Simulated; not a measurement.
# Cs2Cl6Re, PBE: a self-consistent calculation at fixed positions

Program: an electronic-structure code (development build), plane waves with its own PAW datasets. The cell matches entry 1539495 of the Crystallography Open Database, at 0.976 times its volume per atom.

## Input

Lengths are in Å, energies in eV and positions fractional. Keys for the starting density, mixing and convergence are left out.

```yaml
crystal:
  lattice:
    - [0.0, 5.086288, 5.086288]
    - [5.086288, 0.0, 5.086288]
    - [5.086288, 5.086288, 0.0]
  atoms:
    - { symbol: Cs, position: [0.25, 0.25, 0.25] }
    - { symbol: Cs, position: [0.75, 0.75, 0.75] }
    - { symbol: Cl, position: [0.7698, 0.2302, 0.2302] }
    - { symbol: Cl, position: [0.2302, 0.7698, 0.2302] }
    - { symbol: Cl, position: [0.2302, 0.7698, 0.7698] }
    - { symbol: Cl, position: [0.7698, 0.2302, 0.7698] }
    - { symbol: Cl, position: [0.2302, 0.2302, 0.7698] }
    - { symbol: Cl, position: [0.7698, 0.7698, 0.2302] }
    - { symbol: Re, position: [0.0, 0.0, 0.0] }
kpoints:
  mp_grid: { grid: [3, 3, 3], shift: [0.0, 0.0, 0.0] }
magnetization:
  spin_polarized: false
scf:
  occupations: { method: fermi_dirac, width: 0.0844 }
  lower_state_search: "off"
hamiltonian:
  pseudopotentials: { kind: paw }
  xc: pbe
basis:
  ecutwfc: 420
```

## Result

- Free energy: -28697.9293 eV per cell, -3188.6588 eV per atom (its zero depends on the PAW datasets)
- Energy extrapolated to zero smearing: -28697.7896 eV per cell
- Valence electrons: 75
- k-points at the start of the run: 4
- Spin: not polarised

Electrons near each atom are the smooth valence density's integral over a sphere (radii in Å: Cs 1.40, Cl 1.28, Re 1.40). The spheres may overlap, only waves up to 11 Å⁻¹ are summed, and the values aren't ionic charges.

| Atom | Electrons |
|---|---|
| Cs 1 | 6.69 |
| Cs 2 | 6.69 |
| Cl 3 | 6.27 |
| Cl 4 | 6.27 |
| Cl 5 | 6.27 |
| Cl 6 | 6.27 |
| Cl 7 | 6.27 |
| Cl 8 | 6.27 |
| Re 9 | 13.72 |

Long-wave Fourier components of the smooth valence density, as its integral over the cell times exp(-iG·r), in electrons:

| h k l | d, Å | Re | Im |
|---|---|---|---|
| 0 0 1 | 5.873 | 16.8 | 0.00 |
| 0 1 0 | 5.873 | 16.8 | 0.00 |
| 1 0 0 | 5.873 | 16.8 | 0.00 |
| 1 1 1 | 5.873 | 16.8 | 0.00 |
| 0 1 1 | 5.086 | 11.4 | 0.00 |
| 1 0 1 | 5.086 | 11.4 | 0.00 |
| 1 1 0 | 5.086 | 11.4 | 0.00 |
| 0 1 -1 | 3.596 | 9.48 | 0.00 |
| 1 0 -1 | 3.596 | 9.48 | 0.00 |
| 1 1 2 | 3.596 | 9.48 | 0.00 |
| 1 2 1 | 3.596 | 9.48 | 0.00 |
| 1 -1 0 | 3.596 | 9.48 | 0.00 |
| 2 1 1 | 3.596 | 9.48 | 0.00 |
| 0 1 2 | 3.067 | 7.44 | 0.00 |

This state isn't known to be the ground state.
